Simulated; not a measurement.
# H2Hf, r2SCAN0: a self-consistent calculation at fixed positions

Program: an electronic-structure code (development build), plane waves with its own PAW datasets. The cell matches entry 2310961 of the Crystallography Open Database, at 1.049 times its volume per atom.

## Input

Lengths are in Å, energies in eV and positions fractional. Keys for the starting density, mixing and convergence are left out.

```yaml
crystal:
  lattice:
    - [-1.76675, 1.76675, 2.215295]
    - [1.76675, -1.76675, 2.215295]
    - [1.76675, 1.76675, -2.215295]
  atoms:
    - { symbol: H, position: [0.75, 0.25, 0.5] }
    - { symbol: H, position: [0.25, 0.75, 0.5] }
    - { symbol: Hf, position: [0.0, 0.0, 0.0] }
kpoints:
  mp_grid: { grid: [4, 4, 5], shift: [0, 0, 0] }
magnetization:
  spin_polarized: false
scf:
  occupations: { method: fermi_dirac }
hamiltonian:
  pseudopotentials: { kind: paw }
  xc: r2scan0
basis:
  ecutwfc: 500
```

## Result

The hybrid ran on the mesh above. Its free energy and density were then corrected to a 6×6×7 mesh, by adding the change that an r2SCAN run showed between the two meshes.

- Free energy: -15762.1235 eV per cell, -5254.0412 eV per atom (its zero depends on the PAW datasets)
- Valence electrons: 28
- k-points at the start of the run: 27
- Spin: not polarised

Electrons near each atom are the smooth valence density's integral over a sphere (radii in Å: H 0.66, Hf 1.40). The spheres may overlap, only waves up to 11 Å⁻¹ are summed, and the values aren't ionic charges.

| Atom | Electrons |
|---|---|
| H 1 | 0.73 |
| H 2 | 0.73 |
| Hf 3 | 23.99 |

Long-wave Fourier components of the smooth valence density, as its integral over the cell times exp(-iG·r), in electrons:

| h k l | d, Å | Re | Im |
|---|---|---|---|
| 0 1 0 | 2.763 | 16.3 | 0.00 |
| 0 1 -1 | 2.763 | 16.3 | 0.00 |
| 1 0 0 | 2.763 | 16.3 | 0.00 |
| 1 0 -1 | 2.763 | 16.3 | 0.00 |
| 1 -1 0 | 2.499 | 14.0 | 0.00 |
| 0 0 1 | 2.499 | 14.0 | 0.00 |
| 1 1 -1 | 2.215 | 12.5 | 0.00 |
| 1 -1 1 | 1.767 | 11.1 | 0.00 |
| 1 -1 -1 | 1.767 | 11.1 | 0.00 |
| 0 2 -1 | 1.658 | 10.1 | 0.00 |
| 1 1 0 | 1.658 | 10.1 | 0.00 |
| 1 1 -2 | 1.658 | 10.1 | 0.00 |
| 2 0 -1 | 1.658 | 10.1 | 0.00 |
| 0 1 1 | 1.488 | 7.72 | 0.00 |

This state isn't known to be the ground state.
